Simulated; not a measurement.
# H4Gd4Os2, r2SCAN: a self-consistent calculation at fixed positions

Program: an electronic-structure code (development build), plane waves with its own PAW datasets. The cell is a known structure type with other elements put in, at an estimated volume. It was generated, and needn't be a real material.

## Input

Lengths are in Å, energies in eV and positions fractional. Keys for the starting density, mixing and convergence are left out.

```yaml
crystal:
  lattice:
    - [3.85856544, 6.683227, 0.0]
    - [-1.92928272, 3.3416135, 0.0]
    - [0.0, 0.0, 6.33028103]
  atoms:
    - { symbol: H, position: [0.16665, 0.3334, 0.607] }
    - { symbol: H, position: [0.66665, 0.3334, 0.607] }
    - { symbol: H, position: [0.33335, 0.6666, 0.393] }
    - { symbol: H, position: [0.83335, 0.6666, 0.393] }
    - { symbol: Gd, position: [0.16665, 0.3334, 0.2265] }
    - { symbol: Gd, position: [0.66665, 0.3334, 0.2265] }
    - { symbol: Gd, position: [0.33335, 0.6666, 0.7735] }
    - { symbol: Gd, position: [0.83335, 0.6666, 0.7735] }
    - { symbol: Os, position: [0.0, 0.0, 0.0] }
    - { symbol: Os, position: [0.5, 0.0, 0.0] }
kpoints:
  mp_grid: { grid: [3, 5, 3], shift: [0.0, 0.0, 0.0] }
magnetization:
  spin_polarized: true
scf:
  occupations: { method: fermi_dirac }
hamiltonian:
  pseudopotentials: { kind: paw }
  xc: r2scan
basis:
  ecutwfc: 500
```

## Result

- Free energy: -60244.4811 eV per cell, -6024.4481 eV per atom (its zero depends on the PAW datasets)
- Energy extrapolated to zero smearing: -60244.4541 eV per cell
- Valence electrons: 108
- k-points at the start of the run: 23
- Spin: collinear
- Total spin moment of the cell: about 27.8 μB

Electrons near each atom are the smooth valence density's integral over a sphere (radii in Å: H 0.66, Gd 1.40, Os 1.40). The spheres may overlap, only waves up to 11 Å⁻¹ are summed, and the values aren't ionic charges. The spin moments are the program's own, from other spheres that don't overlap.

| Atom | Electrons | Spin moment, μB |
|---|---|---|
| H 1 | 0.64 | -0.03 |
| H 2 | 0.64 | -0.03 |
| H 3 | 0.64 | -0.03 |
| H 4 | 0.64 | -0.03 |
| Gd 5 | 15.99 | 6.89 |
| Gd 6 | 15.99 | 6.89 |
| Gd 7 | 15.99 | 6.89 |
| Gd 8 | 15.99 | 6.89 |
| Os 9 | 15.41 | -0.29 |
| Os 10 | 15.41 | -0.29 |

Long-wave Fourier components of the smooth valence density, as its integral over the cell times exp(-iG·r), in electrons:

| h k l | d, Å | Re | Im |
|---|---|---|---|
| 0 0 1 | 6.330 | 34.5 | 0.00 |
| 0 1 0 | 3.342 | -3.99 | 0.00 |
| 2 0 0 | 3.342 | -3.95 | 0.00 |
| 2 1 0 | 3.342 | -3.95 | 0.00 |
| 0 0 2 | 3.165 | -21.4 | 0.00 |
| 0 1 1 | 2.955 | -17.2 | 0.00 |
| 0 1 -1 | 2.955 | 50.0 | 0.00 |
| 2 0 1 | 2.955 | -17.2 | 0.00 |
| 2 0 -1 | 2.955 | 50.1 | 0.00 |
| 2 1 1 | 2.955 | 50.1 | 0.00 |
| 2 1 -1 | 2.955 | -17.2 | 0.00 |
| 0 1 2 | 2.298 | 18.0 | 0.00 |
| 0 1 -2 | 2.298 | 37.9 | 0.00 |
| 2 0 2 | 2.298 | 18.0 | 0.00 |

This state isn't known to be the ground state.
